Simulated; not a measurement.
# SrN2C, a composed functional: a self-consistent calculation at fixed positions

Program: an electronic-structure code (development build), plane waves with its own PAW datasets. The cell matches entry 2204347 of the Crystallography Open Database, at 0.977 times its volume per atom.

## Input

Lengths are in Å, energies in eV and positions fractional. Keys for the starting density, mixing and convergence are left out.

```yaml
crystal:
  lattice:
    - [1.971272, 3.414341, 0.0]
    - [-1.971272, 3.414341, 0.0]
    - [-1.971272, 1.13811, 4.970679]
  atoms:
    - { symbol: Sr, position: [0.5, 0.0, 0.5001] }
    - { symbol: "N", position: [0.082, 0.836, 0.246] }
    - { symbol: "N", position: [0.918, 0.164, 0.754] }
    - { symbol: C, position: [0.0, 0.0, 0.0] }
kpoints:
  mp_grid: { grid: [5, 6, 4], shift: [0.0, 0.0, 0.0] }
magnetization:
  spin_polarized: false
scf:
  occupations: { method: fermi_dirac }
  lower_state_search: "off"
hamiltonian:
  pseudopotentials: { kind: paw }
  xc: { exchange: b88, correlation: pbe }
basis:
  ecutwfc: 420
```

## Result

- Free energy: -4582.3905 eV per cell, -1145.5976 eV per atom (its zero depends on the PAW datasets)
- Energy extrapolated to zero smearing: -4582.3905 eV per cell
- Valence electrons: 24
- k-points at the start of the run: 62
- Spin: not polarised

Electrons near each atom are the smooth valence density's integral over a sphere (radii in Å: Sr 1.40, N 1.02, C 1.06). The spheres may overlap, only waves up to 11 Å⁻¹ are summed, and the values aren't ionic charges.

| Atom | Electrons |
|---|---|
| Sr 1 | 8.08 |
| N 2 | 5.37 |
| N 3 | 5.37 |
| C 4 | 5.31 |

Long-wave Fourier components of the smooth valence density, as the integral over the cell of the density times exp(-iG·r), in electrons:

| h k l | d, Å | Re | Im |
|---|---|---|---|
| 0 0 1 | 4.971 | -3.90 | 0.00 |
| 0 1 1 | 3.328 | 3.78 | 0.00 |
| 1 0 0 | 3.328 | 3.78 | 0.00 |
| 1 1 0 | 3.328 | 3.78 | 0.00 |
| 0 1 0 | 3.104 | 10.8 | 0.00 |
| 1 0 -1 | 3.104 | 10.8 | 0.00 |
| 1 1 1 | 3.104 | 10.8 | 0.00 |
| 1 1 -1 | 2.518 | 2.61 | 0.00 |
| 1 0 1 | 2.518 | 2.61 | 0.00 |
| 0 1 2 | 2.518 | 2.61 | 0.00 |
| 0 0 2 | 2.485 | -0.57 | 0.00 |
| 0 1 -1 | 2.246 | -5.96 | 0.00 |
| 1 0 -2 | 2.246 | -5.96 | 0.00 |
| 1 1 2 | 2.246 | -5.96 | 0.00 |

This state isn't known to be the ground state.
